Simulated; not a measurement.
# PdC6N6K2, r2SCAN: a self-consistent calculation at fixed positions

Program: an electronic-structure code (development build), plane waves with its own PAW datasets. The cell is a known structure type with other elements put in, at an estimated volume. It was generated, and needn't be a real material.

## Input

Lengths are in Å, energies in eV and positions fractional. Keys for the starting density, mixing and convergence are left out.

```yaml
crystal:
  lattice:
    - [3.677332, 6.369322, 0.0]
    - [-3.677332, 6.369322, 0.0]
    - [0.0, 0.0, 6.626937]
  atoms:
    - { symbol: Pd, position: [0.0, 0.0, 0.0] }
    - { symbol: C, position: [0.2222, 0.0, 0.1748] }
    - { symbol: C, position: [0.7778, 0.2222, 0.1748] }
    - { symbol: C, position: [0.0, 0.7778, 0.1748] }
    - { symbol: C, position: [0.7778, 0.0, 0.8252] }
    - { symbol: C, position: [0.0, 0.2222, 0.8252] }
    - { symbol: C, position: [0.2222, 0.7778, 0.8252] }
    - { symbol: "N", position: [0.346, 0.0, 0.2753] }
    - { symbol: "N", position: [0.654, 0.346, 0.2753] }
    - { symbol: "N", position: [0.0, 0.654, 0.2753] }
    - { symbol: "N", position: [0.654, 0.0, 0.7247] }
    - { symbol: "N", position: [0.0, 0.346, 0.7247] }
    - { symbol: "N", position: [0.346, 0.654, 0.7247] }
    - { symbol: K, position: [0.33333, 0.33334, 0.5] }
    - { symbol: K, position: [0.66667, 0.66666, 0.5] }
kpoints:
  mp_grid: { grid: [3, 3, 3], shift: [0.0, 0.0, 0.5] }
magnetization:
  spin_polarized: false
scf:
  occupations: { method: fermi_dirac }
  lower_state_search: "off"
hamiltonian:
  pseudopotentials: { kind: paw }
  xc: r2scan
basis:
  ecutwfc: 500
```

## Result

- Free energy: -13887.5907 eV per cell, -925.8394 eV per atom (its zero depends on the PAW datasets)
- Energy extrapolated to zero smearing: -13887.5907 eV per cell
- Valence electrons: 90
- k-points at the start of the run: 7
- Spin: not polarised

Electrons near each atom are the smooth valence density's integral over a sphere (radii in Å: Pd 1.40, C 1.06, N 1.02, K 1.40). The spheres may overlap, only waves up to 11 Å⁻¹ are summed, and the values aren't ionic charges.

| Atom | Electrons |
|---|---|
| Pd 1 | 18.22 |
| C 2 | 4.77 |
| C 3 | 4.77 |
| C 4 | 4.77 |
| C 5 | 4.77 |
| C 6 | 4.77 |
| C 7 | 4.77 |
| N 8 | 5.39 |
| N 9 | 5.39 |
| N 10 | 5.39 |
| N 11 | 5.39 |
| N 12 | 5.39 |
| N 13 | 5.39 |
| K 14 | 7.83 |
| K 15 | 7.83 |

Long-wave Fourier components of the smooth valence density, as its integral over the cell times exp(-iG·r), in electrons:

| h k l | d, Å | Re | Im |
|---|---|---|---|
| 0 0 1 | 6.627 | 5.87 | 0.00 |
| 0 1 0 | 6.369 | 16.5 | 0.00 |
| 1 0 0 | 6.369 | 16.5 | 0.00 |
| 1 1 0 | 6.369 | 16.5 | 0.00 |
| 0 1 1 | 4.592 | 25.2 | 0.00 |
| 0 1 -1 | 4.592 | 25.2 | 0.00 |
| 1 0 1 | 4.592 | 25.2 | 0.00 |
| 1 0 -1 | 4.592 | 25.2 | 0.00 |
| 1 1 1 | 4.592 | 25.2 | 0.00 |
| 1 1 -1 | 4.592 | 25.2 | 0.00 |
| 1 2 0 | 3.677 | 10.1 | 0.00 |
| 1 -1 0 | 3.677 | 10.1 | 0.00 |
| 2 1 0 | 3.677 | 10.1 | 0.00 |
| 0 0 2 | 3.313 | -6.06 | 0.00 |

This state isn't known to be the ground state.
